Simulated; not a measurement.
# Rb2KF6V, PBE: a self-consistent calculation at fixed positions

Program: an electronic-structure code (development build), plane waves with its own PAW datasets. The cell is strained, with displaced atoms. It was generated, and needn't be a real material.

## Input

Lengths are in Å, energies in eV and positions fractional. Keys for the starting density, mixing and convergence are left out.

```yaml
crystal:
  lattice:
    - [0.006831, 4.53713, 4.523787]
    - [4.574737, -0.001612, 4.53223]
    - [4.554391, 4.525227, 0.018734]
  atoms:
    - { symbol: Rb, position: [0.246069, 0.228753, 0.260744] }
    - { symbol: Rb, position: [0.756419, 0.714915, 0.776043] }
    - { symbol: K, position: [0.497334, 0.512237, 0.49306] }
    - { symbol: F, position: [0.780426, 0.209544, 0.220593] }
    - { symbol: F, position: [0.220133, 0.781016, 0.20518] }
    - { symbol: F, position: [0.230522, 0.764538, 0.804008] }
    - { symbol: F, position: [0.770947, 0.210707, 0.785302] }
    - { symbol: F, position: [0.229732, 0.2427, 0.776582] }
    - { symbol: F, position: [0.778344, 0.790819, 0.201441] }
    - { symbol: V, position: [0.003215, 0.98776, 0.026916] }
kpoints:
  mp_grid: { grid: [4, 4, 4], shift: [0.0, 0.0, 0.5] }
magnetization:
  spin_polarized: false
scf:
  occupations: { method: fermi_dirac }
  lower_state_search: "off"
hamiltonian:
  pseudopotentials: { kind: paw }
  xc: pbe
basis:
  ecutwfc: 420
```

## Result

- Free energy: -15845.8658 eV per cell, -1584.5866 eV per atom (its zero depends on the PAW datasets)
- Energy extrapolated to zero smearing: -15845.6776 eV per cell
- Valence electrons: 82
- k-points at the start of the run: 32
- Spin: not polarised

Electrons near each atom are the smooth valence density's integral over a sphere (radii in Å: Rb 1.40, K 1.40, F 0.96, V 1.40). The spheres may overlap, only waves up to 11 Å⁻¹ are summed, and the values aren't ionic charges.

| Atom | Electrons |
|---|---|
| Rb 1 | 7.44 |
| Rb 2 | 7.44 |
| K 3 | 7.92 |
| F 4 | 6.72 |
| F 5 | 6.75 |
| F 6 | 6.69 |
| F 7 | 6.68 |
| F 8 | 6.68 |
| F 9 | 6.71 |
| V 10 | 12.88 |

Long-wave Fourier components of the smooth valence density, as its integral over the cell times exp(-iG·r), in electrons:

| h k l | d, Å | Re | Im |
|---|---|---|---|
| 0 1 0 | 5.251 | 10.1 | 1.21 |
| 1 1 1 | 5.248 | 10.0 | -0.98 |
| 1 0 0 | 5.238 | 10.2 | -0.39 |
| 0 0 1 | 5.219 | 13.9 | -1.94 |
| 0 1 1 | 4.561 | 18.6 | -1.70 |
| 1 0 1 | 4.532 | 18.4 | -1.55 |
| 1 1 0 | 4.519 | 18.2 | 1.02 |
| 1 2 1 | 3.220 | 12.8 | 3.87 |
| 1 -1 0 | 3.220 | 12.9 | 0.17 |
| 1 1 2 | 3.210 | 13.9 | -2.82 |
| 2 1 1 | 3.204 | 12.4 | -1.69 |
| 1 0 -1 | 3.200 | 13.2 | 2.62 |
| 0 1 -1 | 3.196 | 12.8 | 7.71 |
| 0 2 1 | 2.753 | 0.04 | 0.00 |

This state isn't known to be the ground state.
